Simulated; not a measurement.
# Cu2Ag2S2, r2SCAN: a self-consistent calculation at fixed positions

Program: an electronic-structure code (development build), plane waves with its own PAW datasets. The cell is strained, with displaced atoms. It was generated, and needn't be a real material.

## Input

Lengths are in Å, energies in eV and positions fractional. Keys for the starting density, mixing and convergence are left out.

```yaml
crystal:
  lattice:
    - [2.07077, 3.310591, 0.021545]
    - [2.023043, -3.281314, -0.028551]
    - [0.013752, -0.060317, -7.9595]
  atoms:
    - { symbol: Cu, position: [0.417289, 0.57395, 0.746677] }
    - { symbol: Cu, position: [0.616375, 0.493336, 0.234337] }
    - { symbol: Ag, position: [0.035085, 0.091718, 0.492472] }
    - { symbol: Ag, position: [0.996482, 0.993751, 0.008692] }
    - { symbol: S, position: [0.784817, 0.212697, 0.767414] }
    - { symbol: S, position: [0.225943, 0.802433, 0.249039] }
kpoints:
  mp_grid: { grid: [5, 5, 3], shift: [0.5, 0.0, 0.5] }
magnetization:
  spin_polarized: false
scf:
  occupations: { method: fermi_dirac }
  lower_state_search: "off"
hamiltonian:
  pseudopotentials: { kind: paw }
  xc: r2scan
basis:
  ecutwfc: 500
```

## Result

- Free energy: -30282.7569 eV per cell, -5047.1261 eV per atom (its zero depends on the PAW datasets)
- Energy extrapolated to zero smearing: -30282.7562 eV per cell
- Valence electrons: 88
- k-points at the start of the run: 38
- Spin: not polarised

Electrons near each atom are the smooth valence density's integral over a sphere (radii in Å: Cu 1.40, Ag 1.40, S 1.32). The spheres may overlap, only waves up to 11 Å⁻¹ are summed, and the values aren't ionic charges.

| Atom | Electrons |
|---|---|
| Cu 1 | 18.69 |
| Cu 2 | 18.78 |
| Ag 3 | 17.98 |
| Ag 4 | 18.18 |
| S 5 | 5.54 |
| S 6 | 5.61 |

Long-wave Fourier components of the smooth valence density, as the integral over the cell of the density times exp(-iG·r), in electrons:

| h k l | d, Å | Re | Im |
|---|---|---|---|
| 0 0 1 | 7.959 | 2.02 | -1.74 |
| 0 0 2 | 3.979 | -9.88 | -3.31 |
| 1 0 0 | 3.500 | 3.77 | -0.12 |
| 0 1 0 | 3.455 | -1.99 | -0.78 |
| 1 -1 0 | 3.295 | 39.9 | 6.41 |
| 1 0 -1 | 3.210 | -12.1 | 7.70 |
| 1 0 1 | 3.198 | 11.2 | 1.58 |
| 0 1 1 | 3.182 | -1.13 | 7.20 |
| 0 1 -1 | 3.157 | 3.13 | 7.16 |
| 1 -1 -1 | 3.061 | 26.1 | -2.19 |
| 1 -1 1 | 3.029 | -23.2 | -9.39 |
| 0 0 3 | 2.653 | -3.88 | -3.97 |
| 1 0 -2 | 2.635 | 42.2 | -6.73 |
| 0 1 2 | 2.623 | 46.5 | -8.38 |

This state isn't known to be the ground state.
